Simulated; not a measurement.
# Y2As4, PBE: a self-consistent calculation at fixed positions

Program: an electronic-structure code (development build), plane waves with its own PAW datasets. The cell is a known structure type with other elements put in, at an estimated volume. It was generated, and needn't be a real material.

## Input

Lengths are in Å, energies in eV and positions fractional. Keys for the starting density, mixing and convergence are left out.

```yaml
crystal:
  lattice:
    - [0.0, 4.12738, 4.12738]
    - [4.12738, 0.0, 4.12738]
    - [4.12738, 4.12738, 0.0]
  atoms:
    - { symbol: "Y", position: [0.125, 0.125, 0.125] }
    - { symbol: "Y", position: [0.875, 0.875, 0.875] }
    - { symbol: As, position: [0.5, 0.5, 0.5] }
    - { symbol: As, position: [0.0, 0.5, 0.5] }
    - { symbol: As, position: [0.5, 0.5, 0.0] }
    - { symbol: As, position: [0.5, 0.0, 0.5] }
kpoints:
  mp_grid: { grid: [4, 4, 4], shift: [0.0, 0.0, 0.0] }
magnetization:
  spin_polarized: false
scf:
  occupations: { method: fermi_dirac }
  lower_state_search: "off"
hamiltonian:
  pseudopotentials: { kind: paw }
  xc: pbe
basis:
  ecutwfc: 420
```

## Result

- Free energy: -27123.7155 eV per cell, -4520.6193 eV per atom (its zero depends on the PAW datasets)
- Energy extrapolated to zero smearing: -27123.5855 eV per cell
- Valence electrons: 82
- k-points at the start of the run: 8
- Spin: not polarised

Electrons near each atom are the smooth valence density's integral over a sphere (radii in Å: Y 1.40, As 1.40). The spheres may overlap, only waves up to 11 Å⁻¹ are summed, and the values aren't ionic charges.

| Atom | Electrons |
|---|---|
| Y 1 | 8.79 |
| Y 2 | 8.79 |
| As 3 | 13.86 |
| As 4 | 13.86 |
| As 5 | 13.86 |
| As 6 | 13.86 |

Long-wave Fourier components of the smooth valence density, as its integral over the cell times exp(-iG·r), in electrons:

| h k l | d, Å | Re | Im |
|---|---|---|---|
| 0 0 1 | 4.766 | -14.1 | 0.00 |
| 0 1 0 | 4.766 | -14.1 | 0.00 |
| 1 0 0 | 4.766 | -14.1 | 0.00 |
| 1 1 1 | 4.766 | 14.1 | 0.00 |
| 0 1 -1 | 2.918 | 9.95 | 0.00 |
| 1 0 -1 | 2.918 | 9.95 | 0.00 |
| 1 1 2 | 2.918 | -9.95 | 0.00 |
| 1 2 1 | 2.918 | -9.95 | 0.00 |
| 1 -1 0 | 2.918 | 9.95 | 0.00 |
| 2 1 1 | 2.918 | -9.95 | 0.00 |
| 0 1 2 | 2.489 | -23.3 | 0.00 |
| 0 2 1 | 2.489 | -23.3 | 0.00 |
| 1 0 2 | 2.489 | -23.3 | 0.00 |
| 1 1 -1 | 2.489 | 23.3 | 0.00 |

This state isn't known to be the ground state.
